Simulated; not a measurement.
# PrTm2In, PBE: a self-consistent calculation at fixed positions

Program: an electronic-structure code (development build), plane waves with its own PAW datasets. The cell is a known structure type with other elements put in, then strained and with its atoms displaced. It was generated, and needn't be a real material.

## Input

Lengths are in Å, energies in eV and positions fractional. Keys for the starting density, mixing and convergence are left out.

```yaml
crystal:
  lattice:
    - [-0.041264, 3.688489, 3.759193]
    - [3.790527, -0.016021, 3.73395]
    - [3.738575, 3.611294, 0.035931]
  atoms:
    - { symbol: Pr, position: [0.485822, 0.51448, 0.500466] }
    - { symbol: Tm, position: [0.252331, 0.237763, 0.247153] }
    - { symbol: Tm, position: [0.748164, 0.764874, 0.736902] }
    - { symbol: In, position: [0.987255, 0.986217, 0.026409] }
kpoints:
  mp_grid: { grid: [4, 4, 4], shift: [0.0, 0.0, 0.0] }
magnetization:
  spin_polarized: false
scf:
  occupations: { method: fermi_dirac }
  lower_state_search: "off"
hamiltonian:
  pseudopotentials: { kind: paw }
  xc: pbe
basis:
  ecutwfc: 420
```

## Result

- Free energy: -38355.3401 eV per cell, -9588.8350 eV per atom (its zero depends on the PAW datasets)
- Energy extrapolated to zero smearing: -38354.9245 eV per cell
- Valence electrons: 72
- k-points at the start of the run: 36
- Spin: not polarised

Electrons near each atom are the smooth valence density's integral over a sphere (radii in Å: Pr 1.40, Tm 1.40, In 1.40). The spheres may overlap, only waves up to 11 Å⁻¹ are summed, and the values aren't ionic charges.

| Atom | Electrons |
|---|---|
| Pr 1 | 10.64 |
| Tm 2 | 21.02 |
| Tm 3 | 21.03 |
| In 4 | 11.59 |

Long-wave Fourier components of the smooth valence density, as its integral over the cell times exp(-iG·r), in electrons:

| h k l | d, Å | Re | Im |
|---|---|---|---|
| 1 0 0 | 4.355 | 0.97 | 0.03 |
| 0 1 0 | 4.314 | 4.68 | 1.60 |
| 0 0 1 | 4.234 | 0.18 | -1.65 |
| 0 1 1 | 3.784 | -19.0 | -2.92 |
| 1 1 0 | 3.728 | -19.0 | 1.83 |
| 1 0 1 | 3.657 | -18.9 | -1.83 |
| 1 -1 0 | 2.663 | 40.4 | 0.99 |
| 1 2 1 | 2.660 | 40.3 | 1.06 |
| 1 0 -1 | 2.652 | 40.2 | 0.55 |
| 2 1 1 | 2.632 | 40.2 | 2.04 |
| 1 1 2 | 2.597 | 39.5 | 1.48 |
| 0 1 -1 | 2.589 | 39.2 | -0.43 |
| 1 -1 -1 | 2.289 | 3.86 | 0.18 |
| 0 2 1 | 2.286 | -1.40 | 0.55 |

This state isn't known to be the ground state.
